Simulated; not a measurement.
# Mg4FPtB2, PBE: a self-consistent calculation at fixed positions

Program: an electronic-structure code (development build), plane waves with its own PAW datasets. The cell is a crystal's, with a point defect. It was generated, and needn't be a real material.

## Input

Lengths are in Å, energies in eV and positions fractional. Keys for the starting density, mixing and convergence are left out.

```yaml
crystal:
  lattice:
    - [2.033095, 3.449671, -0.032559]
    - [-1.963094, 3.409256, 0.028162]
    - [-0.121927, -0.005097, 8.113249]
  atoms:
    - { symbol: Mg, position: [0.337239, 0.359918, 0.569473] }
    - { symbol: Mg, position: [0.656577, 0.66143, 0.076804] }
    - { symbol: Mg, position: [0.325266, 0.32603, 0.919499] }
    - { symbol: Mg, position: [0.662523, 0.677718, 0.429622] }
    - { symbol: F, position: [0.335997, 0.316317, 0.246343] }
    - { symbol: Pt, position: [0.683624, 0.644194, 0.762402] }
    - { symbol: B, position: [0.028566, 0.96091, 0.253261] }
    - { symbol: B, position: [0.001742, 0.993094, 0.750317] }
kpoints:
  mp_grid: { grid: [5, 5, 3], shift: [0.5, 0.0, 0.0] }
magnetization:
  spin_polarized: false
scf:
  occupations: { method: fermi_dirac }
  lower_state_search: "off"
hamiltonian:
  pseudopotentials: { kind: paw }
  xc: pbe
basis:
  ecutwfc: 420
```

## Result

- Free energy: -21333.7541 eV per cell, -2666.7193 eV per atom (its zero depends on the PAW datasets)
- Energy extrapolated to zero smearing: -21333.7161 eV per cell
- Valence electrons: 71
- k-points at the start of the run: 38
- Spin: not polarised

Electrons near each atom are the smooth valence density's integral over a sphere (radii in Å: Mg 1.40, F 0.96, Pt 1.40, B 1.15). The spheres may overlap, only waves up to 11 Å⁻¹ are summed, and the values aren't ionic charges.

| Atom | Electrons |
|---|---|
| Mg 1 | 9.17 |
| Mg 2 | 9.14 |
| Mg 3 | 9.31 |
| Mg 4 | 9.14 |
| F 5 | 6.64 |
| Pt 6 | 17.34 |
| B 7 | 2.24 |
| B 8 | 2.57 |

Long-wave Fourier components of the smooth valence density, as its integral over the cell times exp(-iG·r), in electrons:

| h k l | d, Å | Re | Im |
|---|---|---|---|
| 0 0 1 | 8.111 | 0.95 | 10.1 |
| 0 0 2 | 4.055 | -4.35 | 2.21 |
| 1 0 0 | 3.482 | -20.1 | 5.57 |
| 1 1 0 | 3.429 | -19.6 | -5.86 |
| 0 1 0 | 3.421 | -22.0 | 5.50 |
| 1 0 -1 | 3.231 | 4.27 | 2.00 |
| 0 1 1 | 3.182 | -2.46 | -5.74 |
| 1 0 1 | 3.169 | -4.25 | -1.03 |
| 1 1 -1 | 3.159 | -4.39 | 0.13 |
| 1 1 1 | 3.157 | 1.94 | -4.25 |
| 0 1 -1 | 3.124 | 2.64 | 4.75 |
| 0 0 3 | 2.704 | -4.78 | -4.27 |
| 1 0 -2 | 2.678 | -2.99 | -4.03 |
| 0 1 2 | 2.648 | -2.60 | -1.83 |

This state isn't known to be the ground state.
